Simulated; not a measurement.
# Ca2Al2F8O3C, PBE: a self-consistent calculation at fixed positions

Program: an electronic-structure code (development build), plane waves with its own PAW datasets. The cell is a crystal's, with a point defect. It was generated, and needn't be a real material.

## Input

Lengths are in Å, energies in eV and positions fractional. Keys for the starting density, mixing and convergence are left out.

```yaml
crystal:
  lattice:
    - [4.921655, 0.078792, -0.044038]
    - [-2.22627, 6.29304, 0.053689]
    - [-0.675508, -1.606493, 6.814499]
  atoms:
    - { symbol: Ca, position: [0.359852, 0.388788, 0.22145] }
    - { symbol: Ca, position: [0.64426, 0.611643, 0.778787] }
    - { symbol: Al, position: [0.99681, 0.827405, 0.34284] }
    - { symbol: Al, position: [0.004965, 0.170311, 0.657584] }
    - { symbol: F, position: [0.232262, 0.685515, 0.294307] }
    - { symbol: F, position: [0.771339, 0.31582, 0.706685] }
    - { symbol: F, position: [0.208689, 0.027393, 0.209809] }
    - { symbol: F, position: [0.805903, 0.984092, 0.796887] }
    - { symbol: F, position: [0.733285, 0.671854, 0.111359] }
    - { symbol: F, position: [0.261442, 0.326442, 0.883549] }
    - { symbol: F, position: [0.237009, 0.372187, 0.537715] }
    - { symbol: F, position: [0.761426, 0.629847, 0.460739] }
    - { symbol: O, position: [0.783154, 0.253282, 0.151252] }
    - { symbol: O, position: [0.211513, 0.744418, 0.847205] }
    - { symbol: O, position: [0.213954, 0.990368, 0.585739] }
    - { symbol: C, position: [0.769997, 0.010341, 0.411265] }
kpoints:
  mp_grid: { grid: [4, 3, 3], shift: [0.5, 0.5, 0.0] }
magnetization:
  spin_polarized: false
scf:
  occupations: { method: fermi_dirac }
  lower_state_search: "off"
hamiltonian:
  pseudopotentials: { kind: paw }
  xc: pbe
basis:
  ecutwfc: 420
```

## Result

- Free energy: -13129.5680 eV per cell, -820.5980 eV per atom (its zero depends on the PAW datasets)
- Energy extrapolated to zero smearing: -13129.2803 eV per cell
- Valence electrons: 104
- k-points at the start of the run: 18
- Spin: not polarised

Electrons near each atom are the smooth valence density's integral over a sphere (radii in Å: Ca 1.40, Al 1.40, F 0.96, O 0.95, C 1.06). The spheres may overlap, only waves up to 11 Å⁻¹ are summed, and the values aren't ionic charges.

| Atom | Electrons |
|---|---|
| Ca 1 | 8.47 |
| Ca 2 | 8.46 |
| Al 3 | 4.33 |
| Al 4 | 4.51 |
| F 5 | 6.76 |
| F 6 | 6.75 |
| F 7 | 6.69 |
| F 8 | 6.70 |
| F 9 | 6.74 |
| F 10 | 6.76 |
| F 11 | 6.74 |
| F 12 | 6.75 |
| O 13 | 5.19 |
| O 14 | 5.16 |
| O 15 | 5.52 |
| C 16 | 3.22 |

Long-wave Fourier components of the smooth valence density, as its integral over the cell times exp(-iG·r), in electrons:

| h k l | d, Å | Re | Im |
|---|---|---|---|
| 0 0 1 | 6.817 | -3.34 | 1.19 |
| 0 1 0 | 6.169 | -9.63 | -0.34 |
| 0 1 -1 | 5.185 | -4.39 | -1.28 |
| 1 0 0 | 4.593 | 2.58 | -2.23 |
| 1 -1 0 | 4.502 | 19.8 | -2.25 |
| 1 0 -1 | 4.164 | 6.73 | 0.94 |
| 0 1 1 | 4.138 | 2.22 | 0.85 |
| 1 -1 -1 | 3.774 | 6.26 | 1.67 |
| 1 -1 1 | 3.740 | -5.13 | 2.39 |
| 1 0 1 | 3.532 | -13.5 | 3.70 |
| 0 0 2 | 3.408 | -19.8 | -1.42 |
| 0 1 -2 | 3.312 | 10.4 | 2.34 |
| 1 1 -1 | 3.199 | -0.79 | 1.04 |
| 1 1 0 | 3.194 | 4.09 | -2.34 |

This state isn't known to be the ground state.
